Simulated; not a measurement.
# B3BiO6, PBE: a self-consistent calculation at fixed positions

Program: an electronic-structure code (development build), plane waves with its own PAW datasets. The cell is strained, with displaced atoms. It was generated, and needn't be a real material.

## Input

Lengths are in Å, energies in eV and positions fractional. Keys for the starting density, mixing and convergence are left out.

```yaml
crystal:
  lattice:
    - [3.623112, 2.550915, -0.008043]
    - [3.616509, -2.541505, -0.014054]
    - [1.802224, -0.005229, -6.3741]
  atoms:
    - { symbol: B, position: [0.714679, 0.286064, 0.502884] }
    - { symbol: B, position: [0.294991, 0.203325, 0.313375] }
    - { symbol: B, position: [0.795313, 0.705975, 0.695088] }
    - { symbol: Bi, position: [0.995796, 0.000376, 0.001482] }
    - { symbol: O, position: [0.394451, 0.320207, 0.455939] }
    - { symbol: O, position: [0.680233, 0.602838, 0.549464] }
    - { symbol: O, position: [0.504209, 0.075195, 0.122916] }
    - { symbol: O, position: [0.920693, 0.486927, 0.874682] }
    - { symbol: O, position: [0.80088, 0.018965, 0.68655] }
    - { symbol: O, position: [0.979881, 0.19796, 0.310992] }
kpoints:
  mp_grid: { grid: [5, 5, 3], shift: [0.0, 0.5, 0.0] }
magnetization:
  spin_polarized: false
scf:
  occupations: { method: fermi_dirac }
  lower_state_search: "off"
hamiltonian:
  pseudopotentials: { kind: paw }
  xc: pbe
basis:
  ecutwfc: 420
```

## Result

- Free energy: -16274.9082 eV per cell, -1627.4908 eV per atom (its zero depends on the PAW datasets)
- Energy extrapolated to zero smearing: -16274.9082 eV per cell
- Valence electrons: 60
- k-points at the start of the run: 38
- Spin: not polarised

Electrons near each atom are the smooth valence density's integral over a sphere (radii in Å: B 1.15, Bi 1.40, O 0.95). The spheres may overlap, only waves up to 11 Å⁻¹ are summed, and the values aren't ionic charges.

| Atom | Electrons |
|---|---|
| B 1 | 4.72 |
| B 2 | 4.71 |
| B 3 | 4.90 |
| Bi 4 | 12.76 |
| O 5 | 5.96 |
| O 6 | 5.96 |
| O 7 | 5.79 |
| O 8 | 5.84 |
| O 9 | 5.98 |
| O 10 | 5.93 |

Long-wave Fourier components of the smooth valence density, as the integral over the cell of the density times exp(-iG·r), in electrons:

| h k l | d, Å | Re | Im |
|---|---|---|---|
| 0 0 1 | 6.369 | 1.35 | 0.18 |
| 1 0 0 | 4.116 | 9.51 | 11.6 |
| 0 1 0 | 4.104 | 9.55 | -11.5 |
| 1 0 1 | 3.742 | 2.32 | 1.86 |
| 0 1 1 | 3.740 | 2.80 | -2.09 |
| 1 1 1 | 3.484 | 1.15 | -0.16 |
| 1 1 0 | 3.480 | 1.21 | -0.12 |
| 1 0 -1 | 3.228 | 20.8 | -6.84 |
| 0 1 -1 | 3.218 | 20.5 | 7.51 |
| 0 0 2 | 3.184 | 9.04 | -0.47 |
| 1 1 2 | 2.757 | 10.4 | 0.39 |
| 1 1 -1 | 2.752 | 3.74 | -0.04 |
| 0 1 2 | 2.743 | 4.40 | -7.72 |
| 1 0 2 | 2.741 | 3.99 | 7.38 |

This state isn't known to be the ground state.
